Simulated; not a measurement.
# Pt2Se4, PBE with spin-orbit coupling: a self-consistent calculation at fixed positions

Program: an electronic-structure code (development build), plane waves with its own PAW datasets. The cell is a known structure type with other elements put in, then strained and with its atoms displaced. It was generated, and needn't be a real material.

## Input

Lengths are in Å, energies in eV and positions fractional. Keys for the starting density, mixing and convergence are left out.

```yaml
crystal:
  lattice:
    - [1.627475, 2.86687, -0.006073]
    - [-1.630363, 2.868537, 0.004586]
    - [-0.041619, -0.003352, 12.808532]
  atoms:
    - { symbol: Pt, position: [0.327545, 0.319578, 0.244815] }
    - { symbol: Pt, position: [0.662213, 0.65183, 0.749025] }
    - { symbol: Se, position: [0.320671, 0.337309, 0.622804] }
    - { symbol: Se, position: [0.671495, 0.672794, 0.120938] }
    - { symbol: Se, position: [0.357404, 0.326829, 0.878156] }
    - { symbol: Se, position: [0.672847, 0.656478, 0.377426] }
kpoints:
  mp_grid: { grid: [6, 6, 2], shift: [0.0, 0.0, 0.0] }
magnetization:
  noncollinear: true
  spin_orbit: true
scf:
  occupations: { method: cold, width: 0.0542 }
hamiltonian:
  pseudopotentials: { kind: paw_fr }
  xc: pbe
basis:
  ecutwfc: 420
```

## Result

- Free energy: -46991.0274 eV per cell, -7831.8379 eV per atom (its zero depends on the PAW datasets)
- Energy extrapolated to zero smearing: -46991.0282 eV per cell
- Valence electrons: 100
- k-points at the start of the run: 40
- Spin: spinor wavefunctions, with every site's spin moment under 0.01 μB

Electrons near each atom are the smooth valence density's integral over a sphere (radii in Å: Pt 1.40, Se 1.40). The spheres may overlap, only waves up to 11 Å⁻¹ are summed, and the values aren't ionic charges.

| Atom | Electrons |
|---|---|
| Pt 1 | 17.23 |
| Pt 2 | 17.24 |
| Se 3 | 15.11 |
| Se 4 | 15.15 |
| Se 5 | 15.08 |
| Se 6 | 15.03 |

Long-wave Fourier components of the smooth valence density, as its integral over the cell times exp(-iG·r), in electrons:

| h k l | d, Å | Re | Im |
|---|---|---|---|
| 0 0 1 | 12.808 | 0.64 | 0.09 |
| 0 0 2 | 6.404 | -29.6 | -1.20 |
| 0 0 3 | 4.269 | -0.62 | -0.25 |
| 0 0 4 | 3.202 | -22.0 | 1.62 |
| 1 1 0 | 2.868 | -31.1 | -0.79 |
| 0 1 0 | 2.834 | -31.1 | -1.16 |
| 1 0 0 | 2.832 | -30.9 | 0.52 |
| 1 1 -1 | 2.799 | 7.72 | -1.47 |
| 1 1 1 | 2.798 | -7.24 | 3.97 |
| 0 1 1 | 2.770 | 8.32 | -1.50 |
| 1 0 -1 | 2.768 | -8.90 | 1.97 |
| 0 1 -1 | 2.764 | -6.51 | 1.15 |
| 1 0 1 | 2.761 | 5.56 | -0.83 |
| 1 1 -2 | 2.618 | 8.44 | -1.53 |

This state isn't known to be the ground state.
